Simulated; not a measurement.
# Al6Pt6, r2SCAN: a self-consistent calculation at fixed positions

Program: an electronic-structure code (development build), plane waves with its own PAW datasets. The cell is a slab in vacuum. It was generated, and needn't be a real material.

## Input

Lengths are in Å, energies in eV and positions fractional. Keys for the starting density, mixing and convergence are left out.

```yaml
crystal:
  lattice:
    - [2.66846, 0.0, 0.0]
    - [-0.005981, 3.432069, 0.0]
    - [0.0, 0.0, 27.209635]
  atoms:
    - { symbol: Al, position: [0.973586, 0.000528, 0.022893] }
    - { symbol: Al, position: [0.038388, 0.980118, 0.119875] }
    - { symbol: Al, position: [0.972227, 0.022879, 0.220881] }
    - { symbol: Al, position: [0.040177, 0.989313, 0.320436] }
    - { symbol: Al, position: [0.9997, 0.001678, 0.418053] }
    - { symbol: Al, position: [0.985371, 0.003622, 0.517376] }
    - { symbol: Pt, position: [0.507596, 0.49671, 0.072087] }
    - { symbol: Pt, position: [0.540364, 0.491418, 0.169245] }
    - { symbol: Pt, position: [0.483022, 0.481231, 0.27056] }
    - { symbol: Pt, position: [0.535093, 0.449925, 0.363991] }
    - { symbol: Pt, position: [0.461528, 0.502714, 0.465847] }
    - { symbol: Pt, position: [0.522406, 0.49572, 0.562411] }
kpoints:
  mp_grid: { grid: [7, 5, 1], shift: [0.5, 0.5, 0.0] }
magnetization:
  spin_polarized: false
scf:
  occupations: { method: fermi_dirac }
  lower_state_search: "off"
hamiltonian:
  pseudopotentials: { kind: paw }
  xc: r2scan
basis:
  ecutwfc: 500
```

## Result

- Free energy: -78469.1977 eV per cell, -6539.0998 eV per atom (its zero depends on the PAW datasets)
- Energy extrapolated to zero smearing: -78469.1233 eV per cell
- Valence electrons: 126
- k-points at the start of the run: 18
- Spin: not polarised

Electrons near each atom are the smooth valence density's integral over a sphere (radii in Å: Al 1.40, Pt 1.40). The spheres may overlap, only waves up to 11 Å⁻¹ are summed, and the values aren't ionic charges.

| Atom | Electrons |
|---|---|
| Al 1 | 2.36 |
| Al 2 | 3.03 |
| Al 3 | 2.94 |
| Al 4 | 3.20 |
| Al 5 | 2.94 |
| Al 6 | 2.96 |
| Pt 7 | 17.61 |
| Pt 8 | 17.62 |
| Pt 9 | 17.68 |
| Pt 10 | 17.72 |
| Pt 11 | 17.62 |
| Pt 12 | 17.25 |

Long-wave Fourier components of the smooth valence density, as its integral over the cell times exp(-iG·r), in electrons:

| h k l | d, Å | Re | Im |
|---|---|---|---|
| 0 0 1 | 27.210 | -24.4 | -60.7 |
| 0 0 2 | 13.605 | 13.2 | -12.6 |
| 0 0 3 | 9.070 | -13.5 | -5.76 |
| 0 0 4 | 6.802 | -0.13 | -18.7 |
| 0 0 5 | 5.442 | -5.48 | 2.98 |
| 0 0 6 | 4.535 | -8.32 | -7.94 |
| 0 0 7 | 3.887 | 1.42 | -7.18 |
| 0 1 0 | 3.432 | -67.2 | -6.28 |
| 0 1 1 | 3.405 | 10.1 | 34.1 |
| 0 1 -1 | 3.405 | 19.7 | -29.5 |
| 0 0 8 | 3.401 | -15.0 | 2.98 |
| 0 1 2 | 3.328 | -3.67 | 10.6 |
| 0 1 -2 | 3.328 | -9.69 | -6.38 |
| 0 1 3 | 3.210 | 8.75 | -1.08 |

This state isn't known to be the ground state.
